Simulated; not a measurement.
# Co2O2, PBE +U: a self-consistent calculation at fixed positions

Program: an electronic-structure code (development build), plane waves with its own PAW datasets. The cell is a known structure type with other elements put in, at an estimated volume. It was generated, and needn't be a real material.

## Input

Lengths are in Å, energies in eV and positions fractional. Keys for the starting density, mixing and convergence are left out.

```yaml
crystal:
  lattice:
    - [4.35141832, 2.17570916, 2.17570916]
    - [2.17570916, 4.35141832, 2.17570916]
    - [2.17570916, 2.17570916, 4.35141832]
  atoms:
    - { symbol: Co, position: [0.0, 0.0, 0.0], spin: 3.0 }
    - { symbol: Co, position: [0.5, 0.5, 0.5], spin: -3.0 }
    - { symbol: O, position: [0.25, 0.25, 0.25] }
    - { symbol: O, position: [0.75, 0.75, 0.75] }
kpoints:
  mp_grid: { grid: [7, 7, 7], shift: [0.5, 0.5, 0.5] }
magnetization:
  spin_polarized: true
scf:
  occupations: { method: gaussian, width: 0.0101 }
hamiltonian:
  pseudopotentials: { kind: paw }
  xc: pbe
  hubbard:
    projectors: all-electron-ortho-atomic
    sites: [{ species: Co, l: d, u_eff: 4.74 }]
basis:
  ecutwfc: 420
```

## Result

- Free energy: -11382.5603 eV per cell, -2845.6401 eV per atom (its zero depends on the PAW datasets)
- Energy extrapolated to zero smearing: -11382.5603 eV per cell
- Valence electrons: 46
- k-points at the start of the run: 44
- Spin: collinear
- Total spin moment of the cell: about 0.0 μB

Electrons near each atom are the smooth valence density's integral over a sphere (radii in Å: Co 1.39, O 0.95). The spheres may overlap, only waves up to 11 Å⁻¹ are summed, and the values aren't ionic charges. The spin moments are the program's own, from other spheres that don't overlap.

| Atom | Electrons | Spin moment, μB |
|---|---|---|
| Co 1 | 16.24 | 2.60 |
| Co 2 | 16.24 | -2.60 |
| O 3 | 5.74 | 0.00 |
| O 4 | 5.74 | 0.00 |

Long-wave Fourier components of the smooth valence density, as its integral over the cell times exp(-iG·r), in electrons:

| h k l | d, Å | Re | Im |
|---|---|---|---|
| 2 2 2 | 2.512 | 14.8 | 0.00 |
| 0 1 1 | 2.512 | 14.7 | 0.00 |
| 1 0 1 | 2.512 | 14.7 | 0.00 |
| 1 1 0 | 2.512 | 14.7 | 0.00 |
| 1 1 2 | 2.176 | 27.2 | 0.00 |
| 1 2 1 | 2.176 | 27.2 | 0.00 |
| 2 1 1 | 2.176 | 27.2 | 0.00 |
| 2 3 3 | 1.538 | 18.7 | 0.00 |
| 3 2 3 | 1.538 | 18.7 | 0.00 |
| 3 3 2 | 1.538 | 18.7 | 0.00 |
| 0 1 -1 | 1.538 | 18.4 | 0.00 |
| 1 0 -1 | 1.538 | 18.4 | 0.00 |
| 1 -1 0 | 1.538 | 18.4 | 0.00 |
| 3 3 4 | 1.312 | 9.40 | 0.00 |

This state isn't known to be the ground state.
